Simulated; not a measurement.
# Nb2S2C, r2SCAN with spin-orbit coupling: a self-consistent calculation at fixed positions

Program: an electronic-structure code (development build), plane waves with its own PAW datasets. The cell is strained, with displaced atoms. It was generated, and needn't be a real material.

## Input

Lengths are in Å, energies in eV and positions fractional. Keys for the starting density, mixing and convergence are left out.

```yaml
crystal:
  lattice:
    - [1.631811, 2.998146, -0.106925]
    - [-1.663075, 3.016196, 0.020142]
    - [-0.319018, -2.134684, 8.733815]
  atoms:
    - { symbol: Nb, position: [0.430458, 0.360156, 0.13941], spin: 1, spin_axis: [-0.03546, -0.23728, 0.97079] }
    - { symbol: Nb, position: [0.693122, 0.600991, 0.893812], spin: 1, spin_axis: [-0.03546, -0.23728, 0.97079] }
    - { symbol: S, position: [0.214917, 0.243073, 0.672332] }
    - { symbol: S, position: [0.775491, 0.745696, 0.314291] }
    - { symbol: C, position: [0.03399, 0.983782, 0.014356] }
kpoints:
  mp_grid: { grid: [6, 6, 2], shift: [0.0, 0.0, 0.5] }
magnetization:
  noncollinear: true
  spin_orbit: true
scf:
  occupations: { method: fermi_dirac }
hamiltonian:
  pseudopotentials: { kind: paw_fr }
  xc: r2scan
basis:
  ecutwfc: 500
```

## Result

- Free energy: -11183.0296 eV per cell, -2236.6059 eV per atom (its zero depends on the PAW datasets)
- Energy extrapolated to zero smearing: -11183.0084 eV per cell
- Valence electrons: 42
- k-points at the start of the run: 72
- Spin: spinor wavefunctions, with every site's spin moment under 0.01 μB

Electrons near each atom are the smooth valence density's integral over a sphere (radii in Å: Nb 1.40, S 1.32, C 1.06). The spheres may overlap, only waves up to 11 Å⁻¹ are summed, and the values aren't ionic charges.

| Atom | Electrons |
|---|---|
| Nb 1 | 11.66 |
| Nb 2 | 11.44 |
| S 3 | 5.13 |
| S 4 | 5.47 |
| C 5 | 4.05 |

Long-wave Fourier components of the smooth valence density, as the integral over the cell of the density times exp(-iG·r), in electrons:

| h k l | d, Å | Re | Im |
|---|---|---|---|
| 0 0 1 | 8.683 | 15.9 | -2.30 |
| 0 0 2 | 4.341 | -1.40 | -1.13 |
| 1 1 -1 | 2.997 | -5.68 | 1.48 |
| 1 1 0 | 2.910 | -2.68 | -0.50 |
| 0 1 0 | 2.899 | -7.02 | -0.88 |
| 0 0 3 | 2.894 | -1.32 | 2.64 |
| 1 0 -1 | 2.851 | -2.04 | -0.38 |
| 1 0 0 | 2.827 | -4.81 | 2.82 |
| 0 1 -1 | 2.799 | -2.54 | 0.27 |
| 1 1 -2 | 2.761 | -6.52 | 0.84 |
| 0 1 1 | 2.703 | -5.89 | 0.10 |
| 1 0 -2 | 2.604 | 12.5 | -1.74 |
| 1 1 1 | 2.571 | 11.2 | -2.89 |
| 1 0 1 | 2.551 | -4.72 | 4.82 |

This state isn't known to be the ground state.
